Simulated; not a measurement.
# Sn2Ti2Si2O10, PBE: a self-consistent calculation at fixed positions

Program: an electronic-structure code (development build), plane waves with its own PAW datasets. The cell is a known structure type with other elements put in, at an estimated volume. It was generated, and needn't be a real material.

## Input

Lengths are in Å, energies in eV and positions fractional. Keys for the starting density, mixing and convergence are left out.

```yaml
crystal:
  lattice:
    - [3.341086, 4.43742, 0.0]
    - [3.341086, -4.43742, 0.0]
    - [2.933966, 0.0, -6.565116]
  atoms:
    - { symbol: Sn, position: [0.1687, 0.8313, 0.25] }
    - { symbol: Sn, position: [0.8313, 0.1687, 0.75] }
    - { symbol: Ti, position: [0.5, 0.5, 0.0] }
    - { symbol: Ti, position: [0.5, 0.5, 0.5] }
    - { symbol: Si, position: [0.1835, 0.8165, 0.75] }
    - { symbol: Si, position: [0.8165, 0.1835, 0.25] }
    - { symbol: O, position: [0.5709, 0.4291, 0.75] }
    - { symbol: O, position: [0.4291, 0.5709, 0.25] }
    - { symbol: O, position: [0.2523, 0.1195, 0.5906] }
    - { symbol: O, position: [0.8805, 0.7477, 0.9094] }
    - { symbol: O, position: [0.7477, 0.8805, 0.4094] }
    - { symbol: O, position: [0.1195, 0.2523, 0.0906] }
    - { symbol: O, position: [0.3923, 0.8115, 0.8806] }
    - { symbol: O, position: [0.1885, 0.6077, 0.6194] }
    - { symbol: O, position: [0.6077, 0.1885, 0.1194] }
    - { symbol: O, position: [0.8115, 0.3923, 0.3806] }
kpoints:
  mp_grid: { grid: [4, 4, 3], shift: [0.5, 0.5, 0.0] }
magnetization:
  spin_polarized: false
scf:
  occupations: { method: fermi_dirac }
  lower_state_search: "off"
hamiltonian:
  pseudopotentials: { kind: paw }
  xc: pbe
basis:
  ecutwfc: 420
```

## Result

- Free energy: -24007.7639 eV per cell, -1500.4852 eV per atom (its zero depends on the PAW datasets)
- Energy extrapolated to zero smearing: -24007.7632 eV per cell
- Valence electrons: 120
- k-points at the start of the run: 16
- Spin: not polarised

Electrons near each atom are the smooth valence density's integral over a sphere (radii in Å: Sn 1.40, Ti 1.40, Si 1.40, O 0.95). The spheres may overlap, only waves up to 11 Å⁻¹ are summed, and the values aren't ionic charges.

| Atom | Electrons |
|---|---|
| Sn 1 | 12.03 |
| Sn 2 | 12.03 |
| Ti 3 | 11.73 |
| Ti 4 | 11.73 |
| Si 5 | 6.63 |
| Si 6 | 6.63 |
| O 7 | 5.74 |
| O 8 | 5.74 |
| O 9 | 5.80 |
| O 10 | 5.80 |
| O 11 | 5.80 |
| O 12 | 5.80 |
| O 13 | 5.81 |
| O 14 | 5.81 |
| O 15 | 5.81 |
| O 16 | 5.81 |

Long-wave Fourier components of the smooth valence density, as its integral over the cell times exp(-iG·r), in electrons:

| h k l | d, Å | Re | Im |
|---|---|---|---|
| 1 0 0 | 5.027 | -12.9 | 0.00 |
| 0 1 0 | 5.027 | -12.9 | 0.00 |
| 0 1 1 | 4.857 | 8.59 | 0.00 |
| 1 0 1 | 4.857 | -8.59 | 0.00 |
| 1 -1 0 | 4.437 | 7.07 | 0.00 |
| 1 -1 1 | 3.676 | -4.65 | 0.00 |
| 1 -1 -1 | 3.676 | 4.65 | 0.00 |
| 0 1 -1 | 3.468 | -3.49 | 0.00 |
| 1 0 -1 | 3.468 | 3.49 | 0.00 |
| 0 1 2 | 3.304 | -30.9 | 0.00 |
| 1 0 2 | 3.304 | -30.9 | 0.00 |
| 0 0 2 | 3.283 | -4.80 | 0.00 |
| 1 1 0 | 3.050 | 34.5 | 0.00 |
| 1 1 2 | 2.901 | -11.8 | 0.00 |

This state isn't known to be the ground state.
